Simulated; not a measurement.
# S2CrCu, r2SCAN0: a self-consistent calculation at fixed positions

Program: an electronic-structure code (development build), plane waves with its own PAW datasets. The cell matches entry 1537383 of the Crystallography Open Database, at 0.983 times its volume per atom.

## Input

Lengths are in Å, energies in eV and positions fractional. Keys for the starting density, mixing and convergence are left out.

```yaml
crystal:
  lattice:
    - [1.736178, 3.007147, 0.0]
    - [-1.736178, 3.007147, 0.0]
    - [-1.736178, 1.002379, 6.254615]
  atoms:
    - { symbol: S, position: [0.26, 0.48, 0.78] }
    - { symbol: Cr, position: [0.86, 0.28, 0.58] }
    - { symbol: S, position: [0.13, 0.74, 0.39] }
    - { symbol: Cu, position: [0.0, 0.0, 0.0] }
kpoints:
  mp_grid: { grid: [4, 4, 2], shift: [0, 0, 0] }
magnetization:
  spin_polarized: false
scf:
  occupations: { method: fermi_dirac }
hamiltonian:
  pseudopotentials: { kind: paw }
  xc: r2scan0
basis:
  ecutwfc: 500
```

## Result

The hybrid ran on the mesh above. Its free energy and density were then corrected to a 6×6×3 mesh, by adding the change that an r2SCAN run showed between the two meshes.

- Free energy: -11820.8047 eV per cell, -2955.2012 eV per atom (its zero depends on the PAW datasets)
- Valence electrons: 45
- k-points at the start of the run: 14
- Spin: not polarised

Electrons near each atom are the smooth valence density's integral over a sphere (radii in Å: S 1.32, Cr 1.40, Cu 1.40). The spheres may overlap, only waves up to 11 Å⁻¹ are summed, and the values aren't ionic charges.

| Atom | Electrons |
|---|---|
| S 1 | 5.67 |
| Cr 2 | 13.78 |
| S 3 | 5.57 |
| Cu 4 | 18.46 |

Long-wave Fourier components of the smooth valence density, as its integral over the cell times exp(-iG·r), in electrons:

| h k l | d, Å | Re | Im |
|---|---|---|---|
| 0 0 1 | 6.255 | 3.84 | 7.68 |
| 0 0 2 | 3.127 | 17.9 | -4.29 |
| 0 1 1 | 2.969 | 22.1 | 2.78 |
| 1 0 0 | 2.969 | 22.1 | 2.73 |
| 1 1 0 | 2.969 | 22.1 | -2.73 |
| 0 1 0 | 2.864 | 10.1 | -6.89 |
| 1 1 1 | 2.864 | 10.1 | 6.86 |
| 1 0 -1 | 2.864 | 10.1 | -6.86 |
| 0 1 2 | 2.532 | 5.76 | -3.29 |
| 1 1 -1 | 2.532 | 5.74 | 3.23 |
| 1 0 1 | 2.532 | 5.74 | -3.23 |
| 1 1 2 | 2.347 | 9.20 | -7.50 |
| 0 1 -1 | 2.347 | 9.15 | 7.50 |
| 1 0 -2 | 2.347 | 9.20 | 7.50 |

This state isn't known to be the ground state.
